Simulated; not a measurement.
# Ir2Ce2Sb2, a composed functional: a self-consistent calculation at fixed positions

Program: an electronic-structure code (development build), plane waves with its own PAW datasets. The cell is a known structure type with other elements put in, at an estimated volume. It was generated, and needn't be a real material.

## Input

Lengths are in Å, energies in eV and positions fractional. Keys for the starting density, mixing and convergence are left out.

```yaml
crystal:
  lattice:
    - [2.318978, 4.016584, 0.0]
    - [-2.318978, 4.016584, 0.0]
    - [0.0, 0.0, 7.843038]
  atoms:
    - { symbol: Ir, position: [0.3333, 0.3334, 0.25] }
    - { symbol: Ir, position: [0.6666, 0.6667, 0.75] }
    - { symbol: Ce, position: [0.0, 0.0, 0.0] }
    - { symbol: Ce, position: [0.0, 0.0, 0.5] }
    - { symbol: Sb, position: [0.3333, 0.3334, 0.75] }
    - { symbol: Sb, position: [0.6666, 0.6667, 0.25] }
kpoints:
  mp_grid: { grid: [5, 5, 3], shift: [0.0, 0.0, 0.5] }
magnetization:
  spin_polarized: false
scf:
  occupations: { method: fermi_dirac, width: 0.0283 }
  lower_state_search: standard
hamiltonian:
  pseudopotentials: { kind: paw }
  xc: { exchange: r2scan, correlation: pbesol }
basis:
  ecutwfc: 500
```

## Result

- Free energy: -50145.6122 eV per cell, -8357.6020 eV per atom (its zero depends on the PAW datasets)
- Energy extrapolated to zero smearing: -50145.6063 eV per cell
- Valence electrons: 88
- k-points at the start of the run: 18
- Spin: not polarised

Electrons near each atom are the smooth valence density's integral over a sphere (radii in Å: Ir 1.40, Ce 1.40, Sb 1.40). The spheres may overlap, only waves up to 11 Å⁻¹ are summed, and the values aren't ionic charges.

| Atom | Electrons |
|---|---|
| Ir 1 | 15.99 |
| Ir 2 | 15.99 |
| Ce 3 | 9.23 |
| Ce 4 | 9.23 |
| Sb 5 | 13.33 |
| Sb 6 | 13.33 |

Long-wave Fourier components of the smooth valence density, as the integral over the cell of the density times exp(-iG·r), in electrons:

| h k l | d, Å | Re | Im |
|---|---|---|---|
| 0 1 0 | 4.017 | -10.1 | 0.01 |
| 1 0 0 | 4.017 | -10.1 | -0.01 |
| 1 1 0 | 4.017 | -10.1 | 0.00 |
| 0 0 2 | 3.921 | -33.1 | 0.00 |
| 0 1 1 | 3.575 | -2.64 | 0.00 |
| 0 1 -1 | 3.575 | 2.64 | 0.00 |
| 1 0 1 | 3.575 | -2.64 | 0.00 |
| 1 0 -1 | 3.575 | 2.64 | 0.00 |
| 1 1 1 | 3.575 | 2.64 | 0.00 |
| 1 1 -1 | 3.575 | -2.64 | 0.00 |
| 0 1 2 | 2.806 | 25.6 | -0.01 |
| 0 1 -2 | 2.806 | 25.6 | -0.01 |
| 1 0 2 | 2.806 | 25.6 | 0.01 |
| 1 0 -2 | 2.806 | 25.6 | 0.01 |

This state isn't known to be the ground state. Spin polarisation was switched off, and a magnetic state may lie much lower.
